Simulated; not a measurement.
# V2F6, PBE +U: a self-consistent calculation at fixed positions

Program: an electronic-structure code (development build), plane waves with its own PAW datasets. The cell is a known structure type with other elements put in, at an estimated volume. It was generated, and needn't be a real material.

## Input

Lengths are in Å, energies in eV and positions fractional. Keys for the starting density, mixing and convergence are left out.

```yaml
crystal:
  lattice:
    - [0.0, 3.81137669, 3.81137669]
    - [3.81137669, 0.0, 3.81137669]
    - [3.81137669, 3.81137669, 0.0]
  atoms:
    - { symbol: V, position: [0.0, 0.0, 0.0], spin: 2.0 }
    - { symbol: V, position: [0.5, 0.5, 0.5], spin: 2.0 }
    - { symbol: F, position: [0.75, 0.25, 0.25] }
    - { symbol: F, position: [0.25, 0.75, 0.75] }
    - { symbol: F, position: [0.25, 0.75, 0.25] }
    - { symbol: F, position: [0.75, 0.25, 0.75] }
    - { symbol: F, position: [0.25, 0.25, 0.75] }
    - { symbol: F, position: [0.75, 0.75, 0.25] }
kpoints:
  mp_grid: { grid: [4, 4, 4], shift: [0.0, 0.0, 0.0] }
magnetization:
  spin_polarized: true
scf:
  occupations: { method: fermi_dirac }
  lower_state_search: full
hamiltonian:
  pseudopotentials: { kind: paw }
  xc: pbe
  hubbard:
    projectors: all-electron-ortho-atomic
    sites: [{ species: V, l: d, u_eff: 2.34 }]
basis:
  ecutwfc: 420
```

## Result

- Free energy: -10678.4889 eV per cell, -1334.8111 eV per atom (its zero depends on the PAW datasets)
- Energy extrapolated to zero smearing: -10678.4887 eV per cell
- Valence electrons: 68
- k-points at the start of the run: 36 (the crystal's symmetry wasn't imposed)
- Spin: collinear
- Total spin moment of the cell: about 0.0 μB

Electrons near each atom are the smooth valence density's integral over a sphere (radii in Å: V 1.40, F 0.96). The spheres may overlap, only waves up to 11 Å⁻¹ are summed, and the values aren't ionic charges. The spin moments are the program's own, from other spheres that don't overlap.

| Atom | Electrons | Spin moment, μB |
|---|---|---|
| V 1 | 13.14 | -1.47 |
| V 2 | 13.14 | 1.47 |
| F 3 | 6.79 | 0.00 |
| F 4 | 6.79 | 0.00 |
| F 5 | 6.79 | 0.00 |
| F 6 | 6.79 | 0.00 |
| F 7 | 6.79 | 0.00 |
| F 8 | 6.79 | 0.00 |

Long-wave Fourier components of the smooth valence density, as the integral over the cell of the density times exp(-iG·r), in electrons:

| h k l | d, Å | Re | Im |
|---|---|---|---|
| 0 1 0 | 4.401 | 0.04 | 0.00 |
| 1 0 0 | 4.401 | -0.04 | 0.00 |
| 0 1 1 | 3.811 | 30.8 | 0.00 |
| 1 0 1 | 3.811 | 30.8 | 0.00 |
| 1 1 0 | 3.811 | 30.8 | 0.00 |
| 1 2 1 | 2.695 | 4.81 | 0.00 |
| 2 1 1 | 2.695 | 4.81 | 0.00 |
| 0 1 -1 | 2.695 | 4.81 | 0.00 |
| 1 0 -1 | 2.695 | 4.81 | 0.00 |
| 1 1 2 | 2.695 | 4.71 | 0.00 |
| 1 -1 0 | 2.695 | 4.93 | 0.00 |
| 0 2 1 | 2.298 | 0.06 | 0.00 |
| 1 2 2 | 2.298 | 0.07 | 0.00 |
| 2 0 1 | 2.298 | -0.06 | 0.00 |

This state isn't known to be the ground state.
